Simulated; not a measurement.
# Cu2Se2, PBE +U: a self-consistent calculation at fixed positions

Program: an electronic-structure code (development build), plane waves with its own PAW datasets. The cell is a known structure type with other elements put in, at an estimated volume. It was generated, and needn't be a real material.

## Input

Lengths are in Å, energies in eV and positions fractional. Keys for the starting density, mixing and convergence are left out.

```yaml
crystal:
  lattice:
    - [5.31608981, 2.6580449, 2.6580449]
    - [2.6580449, 5.31608981, 2.6580449]
    - [2.6580449, 2.6580449, 5.31608981]
  atoms:
    - { symbol: Cu, position: [0.0, 0.0, 0.0], spin: 1.0 }
    - { symbol: Cu, position: [0.5, 0.5, 0.5], spin: 1.0 }
    - { symbol: Se, position: [0.25, 0.25, 0.25] }
    - { symbol: Se, position: [0.75, 0.75, 0.75] }
kpoints:
  mp_grid: { grid: [6, 6, 6], shift: [0.5, 0.5, 0.5] }
magnetization:
  spin_polarized: true
scf:
  occupations: { method: fermi_dirac }
hamiltonian:
  pseudopotentials: { kind: paw }
  xc: pbe
  hubbard:
    projectors: all-electron-ortho-atomic
    sites: [{ species: Cu, l: d, u_eff: 2.06 }]
basis:
  ecutwfc: 420
```

## Result

- Free energy: -24188.0060 eV per cell, -6047.0015 eV per atom (its zero depends on the PAW datasets)
- Energy extrapolated to zero smearing: -24187.9624 eV per cell
- Valence electrons: 70
- k-points at the start of the run: 28
- Spin: collinear, with every site's spin moment under 0.01 μB

Electrons near each atom are the smooth valence density's integral over a sphere (radii in Å: Cu 1.40, Se 1.40). The spheres may overlap, only waves up to 11 Å⁻¹ are summed, and the values aren't ionic charges.

| Atom | Electrons |
|---|---|
| Cu 1 | 18.37 |
| Cu 2 | 18.37 |
| Se 3 | 14.96 |
| Se 4 | 14.96 |

Long-wave Fourier components of the smooth valence density, as the integral over the cell of the density times exp(-iG·r), in electrons:

| h k l | d, Å | Re | Im |
|---|---|---|---|
| 1 0 1 | 3.069 | 7.38 | 0.00 |
| 1 1 0 | 3.069 | 7.38 | 0.00 |
| 0 1 1 | 3.069 | 7.38 | 0.00 |
| 2 2 2 | 3.069 | 7.36 | 0.00 |
| 2 1 1 | 2.658 | 47.3 | 0.00 |
| 1 2 1 | 2.658 | 47.3 | 0.00 |
| 1 1 2 | 2.658 | 47.3 | 0.00 |
| 1 0 -1 | 1.879 | 36.3 | 0.00 |
| 1 -1 0 | 1.879 | 36.3 | 0.00 |
| 0 1 -1 | 1.879 | 36.3 | 0.00 |
| 3 2 3 | 1.879 | 36.3 | 0.00 |
| 3 3 2 | 1.879 | 36.3 | 0.00 |
| 2 3 3 | 1.879 | 36.3 | 0.00 |
| 2 0 0 | 1.603 | 6.46 | 0.00 |

This state isn't known to be the ground state.
